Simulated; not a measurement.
# Hg2W2O8, a composed functional: a self-consistent calculation at fixed positions

Program: an electronic-structure code (development build), plane waves with its own PAW datasets. The cell matches entry 2010794 of the Crystallography Open Database, at 1.043 times its volume per atom.

## Input

Lengths are in Å, energies in eV and positions fractional. Keys for the starting density, mixing and convergence are left out.

```yaml
crystal:
  lattice:
    - [0.0, 6.097641, 0.0]
    - [5.760737, -3.048821, 0.0]
    - [2.053381, 0.0, -4.800368]
  atoms:
    - { symbol: Hg, position: [0.5, 0.5, 0.0] }
    - { symbol: Hg, position: [0.0, 0.5, 0.5] }
    - { symbol: W, position: [0.1879, 0.0, 0.75] }
    - { symbol: W, position: [0.8121, 0.0, 0.25] }
    - { symbol: O, position: [0.1884, 0.1932, 0.9721] }
    - { symbol: O, position: [0.9952, 0.8068, 0.5279] }
    - { symbol: O, position: [0.8116, 0.8068, 0.0279] }
    - { symbol: O, position: [0.0048, 0.1932, 0.4721] }
    - { symbol: O, position: [0.4838, 0.232, 0.5255] }
    - { symbol: O, position: [0.2518, 0.768, 0.9745] }
    - { symbol: O, position: [0.5162, 0.768, 0.4745] }
    - { symbol: O, position: [0.7482, 0.232, 0.0255] }
kpoints:
  mp_grid: { grid: [4, 4, 4], shift: [0.0, 0.5, 0.0] }
magnetization:
  spin_polarized: false
scf:
  occupations: { method: cold, width: 0.0104 }
  lower_state_search: "off"
hamiltonian:
  pseudopotentials: { kind: paw }
  xc: { exchange: { pbe: 0.61, rpbe: 0.39 }, correlation: lyp }
basis:
  ecutwfc: 420
```

## Result

- Free energy: -52913.8408 eV per cell, -4409.4867 eV per atom (its zero depends on the PAW datasets)
- Energy extrapolated to zero smearing: -52913.8408 eV per cell
- Valence electrons: 116
- k-points at the start of the run: 22
- Spin: not polarised

Electrons near each atom are the smooth valence density's integral over a sphere (radii in Å: Hg 1.40, W 1.40, O 0.95). The spheres may overlap, only waves up to 11 Å⁻¹ are summed, and the values aren't ionic charges.

| Atom | Electrons |
|---|---|
| Hg 1 | 18.53 |
| Hg 2 | 18.53 |
| W 3 | 13.41 |
| W 4 | 13.41 |
| O 5 | 5.75 |
| O 6 | 5.75 |
| O 7 | 5.75 |
| O 8 | 5.75 |
| O 9 | 5.72 |
| O 10 | 5.72 |
| O 11 | 5.72 |
| O 12 | 5.72 |

Long-wave Fourier components of the smooth valence density, as its integral over the cell times exp(-iG·r), in electrons:

| h k l | d, Å | Re | Im |
|---|---|---|---|
| 0 1 0 | 5.296 | -1.84 | 0.00 |
| 1 0 0 | 5.285 | 12.2 | 0.00 |
| 1 -1 0 | 5.285 | 12.2 | 0.00 |
| 1 0 1 | 3.961 | -5.91 | 0.00 |
| 1 -1 -1 | 3.961 | 5.91 | 0.00 |
| 1 0 -1 | 3.250 | -40.3 | 0.00 |
| 1 -1 1 | 3.250 | 40.3 | 0.00 |
| 1 1 1 | 3.099 | 38.9 | 0.00 |
| 1 -2 -1 | 3.099 | -38.9 | 0.00 |
| 1 1 0 | 3.056 | 8.77 | 0.00 |
| 1 -2 0 | 3.056 | 8.77 | 0.00 |
| 2 -1 0 | 3.049 | -29.9 | 0.00 |
| 0 2 0 | 2.648 | 6.41 | 0.00 |
| 2 0 0 | 2.642 | 15.6 | 0.00 |

This state isn't known to be the ground state.
